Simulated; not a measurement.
# O6Ti4, PBE: a self-consistent calculation at fixed positions

Program: an electronic-structure code (development build), plane waves with its own PAW datasets. The cell is strained, with displaced atoms. It was generated, and needn't be a real material.

## Input

Lengths are in Å, energies in eV and positions fractional. Keys for the starting density, mixing and convergence are left out.

```yaml
crystal:
  lattice:
    - [5.221196, 0.09011, -0.002871]
    - [-2.53256, 4.497285, 0.03368]
    - [-2.587176, 1.50266, 4.718611]
  atoms:
    - { symbol: O, position: [0.572543, 0.763761, 0.760511] }
    - { symbol: O, position: [0.250463, 0.071239, 0.752318] }
    - { symbol: O, position: [0.93447, 0.42496, 0.74448] }
    - { symbol: O, position: [0.444205, 0.249078, 0.242048] }
    - { symbol: O, position: [0.753617, 0.935447, 0.247844] }
    - { symbol: O, position: [0.048003, 0.539055, 0.264528] }
    - { symbol: Ti, position: [0.366539, 0.654087, 0.041847] }
    - { symbol: Ti, position: [0.149529, 0.831364, 0.461092] }
    - { symbol: Ti, position: [0.65327, 0.343781, 0.95521] }
    - { symbol: Ti, position: [0.837162, 0.162963, 0.527286] }
kpoints:
  mp_grid: { grid: [4, 4, 4], shift: [0.5, 0.5, 0.0] }
magnetization:
  spin_polarized: false
scf:
  occupations: { method: fermi_dirac }
  lower_state_search: "off"
hamiltonian:
  pseudopotentials: { kind: paw }
  xc: pbe
basis:
  ecutwfc: 420
```

## Result

- Free energy: -13416.8628 eV per cell, -1341.6863 eV per atom (its zero depends on the PAW datasets)
- Energy extrapolated to zero smearing: -13416.7797 eV per cell
- Valence electrons: 84
- k-points at the start of the run: 32
- Spin: not polarised

Electrons near each atom are the smooth valence density's integral over a sphere (radii in Å: O 0.95, Ti 1.40). The spheres may overlap, only waves up to 11 Å⁻¹ are summed, and the values aren't ionic charges.

| Atom | Electrons |
|---|---|
| O 1 | 5.73 |
| O 2 | 5.69 |
| O 3 | 5.73 |
| O 4 | 5.75 |
| O 5 | 5.73 |
| O 6 | 5.74 |
| Ti 7 | 11.30 |
| Ti 8 | 11.27 |
| Ti 9 | 11.34 |
| Ti 10 | 11.57 |

Long-wave Fourier components of the smooth valence density, as its integral over the cell times exp(-iG·r), in electrons:

| h k l | d, Å | Re | Im |
|---|---|---|---|
| 0 0 1 | 4.706 | -0.16 | -0.47 |
| 1 0 0 | 4.376 | -0.88 | 2.17 |
| 0 1 0 | 4.304 | -0.74 | -1.25 |
| 1 -1 -1 | 4.262 | 2.52 | 0.49 |
| 0 1 1 | 3.844 | -12.4 | 0.39 |
| 1 0 -1 | 3.840 | -16.8 | 0.66 |
| 1 -1 0 | 3.756 | -14.7 | 0.73 |
| 1 0 1 | 2.807 | -19.5 | -0.16 |
| 1 -1 -2 | 2.779 | -17.8 | 1.35 |
| 0 1 -1 | 2.767 | -16.6 | -0.37 |
| 1 1 0 | 2.658 | 13.2 | -0.55 |
| 2 -1 -1 | 2.609 | 13.6 | -1.13 |
| 1 -2 -1 | 2.580 | 15.1 | -1.24 |
| 0 1 2 | 2.413 | -0.61 | 0.71 |

This state isn't known to be the ground state.
